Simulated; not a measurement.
# Pt4Na2, PBE: a self-consistent calculation at fixed positions

Program: an electronic-structure code (development build), plane waves with its own PAW datasets. The cell is strained, with displaced atoms. It was generated, and needn't be a real material.

## Input

Lengths are in Å, energies in eV and positions fractional. Keys for the starting density, mixing and convergence are left out.

```yaml
crystal:
  lattice:
    - [-0.018605, 3.883599, 3.854437]
    - [3.846465, 0.023953, 3.811879]
    - [3.871982, 3.866557, -0.001564]
  atoms:
    - { symbol: Pt, position: [0.50443, 0.500104, 0.522439] }
    - { symbol: Pt, position: [0.000512, 0.50848, 0.450916] }
    - { symbol: Pt, position: [0.442426, 0.521926, 0.991556] }
    - { symbol: Pt, position: [0.498215, 0.01139, 0.492446] }
    - { symbol: Na, position: [0.140307, 0.093946, 0.135567] }
    - { symbol: Na, position: [0.874794, 0.926844, 0.858245] }
kpoints:
  mp_grid: { grid: [4, 4, 4], shift: [0.0, 0.5, 0.5] }
magnetization:
  spin_polarized: false
scf:
  occupations: { method: fermi_dirac }
  lower_state_search: "off"
hamiltonian:
  pseudopotentials: { kind: paw }
  xc: pbe
basis:
  ecutwfc: 420
```

## Result

- Free energy: -53066.3101 eV per cell, -8844.3850 eV per atom (its zero depends on the PAW datasets)
- Energy extrapolated to zero smearing: -53066.2626 eV per cell
- Valence electrons: 90
- k-points at the start of the run: 32
- Spin: not polarised

Electrons near each atom are the smooth valence density's integral over a sphere (radii in Å: Pt 1.40, Na 1.40). The spheres may overlap, only waves up to 11 Å⁻¹ are summed, and the values aren't ionic charges.

| Atom | Electrons |
|---|---|
| Pt 1 | 17.02 |
| Pt 2 | 17.02 |
| Pt 3 | 17.07 |
| Pt 4 | 16.95 |
| Na 5 | 8.34 |
| Na 6 | 8.36 |

Long-wave Fourier components of the smooth valence density, as its integral over the cell times exp(-iG·r), in electrons:

| h k l | d, Å | Re | Im |
|---|---|---|---|
| 1 0 0 | 4.482 | -17.2 | -5.33 |
| 0 0 1 | 4.455 | -17.7 | -2.04 |
| 1 1 1 | 4.453 | 18.2 | 10.5 |
| 0 1 0 | 4.416 | -14.9 | 0.83 |
| 0 1 1 | 3.868 | 2.02 | 2.78 |
| 1 0 1 | 3.863 | -0.45 | -10.6 |
| 1 1 0 | 3.834 | 2.74 | 3.71 |
| 1 0 -1 | 2.739 | 13.4 | -0.06 |
| 1 1 2 | 2.736 | -12.1 | -4.47 |
| 2 1 1 | 2.736 | -11.0 | -3.61 |
| 1 -1 0 | 2.731 | 10.8 | 3.33 |
| 1 2 1 | 2.708 | -11.3 | -3.91 |
| 0 1 -1 | 2.707 | 11.3 | -0.07 |
| 1 -1 -1 | 2.339 | 25.3 | 0.74 |

This state isn't known to be the ground state.
